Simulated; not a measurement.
# Y2N2O6, PBE: a self-consistent calculation at fixed positions

Program: an electronic-structure code (development build), plane waves with its own PAW datasets. The cell is a known structure type with other elements put in, then strained and with its atoms displaced. It was generated, and needn't be a real material.

## Input

Lengths are in Å, energies in eV and positions fractional. Keys for the starting density, mixing and convergence are left out.

```yaml
crystal:
  lattice:
    - [2.19689, -4.750653, -0.02223]
    - [0.001355, 2.827523, -4.356606]
    - [6.722225, 0.042549, 0.025845]
  atoms:
    - { symbol: "Y", position: [0.982655, 0.994544, 0.005968] }
    - { symbol: "Y", position: [0.005825, 0.462856, 0.498434] }
    - { symbol: "N", position: [0.469848, 0.737684, 0.759461] }
    - { symbol: "N", position: [0.504277, 0.2308, 0.265066] }
    - { symbol: O, position: [0.013351, 0.755727, 0.750642] }
    - { symbol: O, position: [0.502239, 0.259586, 0.766537] }
    - { symbol: O, position: [0.014061, 0.257313, 0.762196] }
    - { symbol: O, position: [0.00806, 0.247865, 0.243324] }
    - { symbol: O, position: [0.45006, 0.729138, 0.253764] }
    - { symbol: O, position: [0.98797, 0.745506, 0.242527] }
kpoints:
  mp_grid: { grid: [5, 4, 3], shift: [0.5, 0.0, 0.0] }
magnetization:
  spin_polarized: false
scf:
  occupations: { method: fermi_dirac }
  lower_state_search: "off"
hamiltonian:
  pseudopotentials: { kind: paw }
  xc: pbe
total_charge: 1
basis:
  ecutwfc: 420
```

## Result

- Free energy: -11854.3137 eV per cell, -1185.4314 eV per atom (its zero depends on the PAW datasets)
- Energy extrapolated to zero smearing: -11854.0068 eV per cell
- Valence electrons: 67
- k-points at the start of the run: 31
- Spin: not polarised

Electrons near each atom are the smooth valence density's integral over a sphere (radii in Å: Y 1.40, N 1.02, O 0.95). The spheres may overlap, only waves up to 11 Å⁻¹ are summed, and the values aren't ionic charges.

| Atom | Electrons |
|---|---|
| Y 1 | 9.54 |
| Y 2 | 9.55 |
| N 3 | 3.90 |
| N 4 | 3.91 |
| O 5 | 5.34 |
| O 6 | 5.38 |
| O 7 | 5.45 |
| O 8 | 5.46 |
| O 9 | 5.48 |
| O 10 | 5.35 |

Long-wave Fourier components of the smooth valence density, as its integral over the cell times exp(-iG·r), in electrons:

| h k l | d, Å | Re | Im |
|---|---|---|---|
| 0 0 1 | 5.915 | 1.26 | -0.45 |
| 1 0 1 | 4.444 | 0.80 | 0.51 |
| 0 1 0 | 4.375 | -0.77 | -1.50 |
| 1 -1 0 | 4.346 | -0.94 | 2.48 |
| 0 1 1 | 4.049 | 16.2 | 0.86 |
| 1 -1 1 | 4.039 | 16.4 | -0.55 |
| 1 0 0 | 4.013 | 16.7 | -2.36 |
| 1 0 2 | 3.222 | 8.61 | 0.42 |
| 0 1 -1 | 3.152 | 8.28 | 1.52 |
| 1 -1 -1 | 3.135 | 8.30 | -1.30 |
| 0 0 2 | 2.957 | -21.2 | 1.64 |
| 1 -1 2 | 2.808 | 1.21 | 0.96 |
| 0 1 2 | 2.807 | 2.42 | -1.58 |
| 1 0 -1 | 2.766 | 0.36 | 1.01 |

This state isn't known to be the ground state.
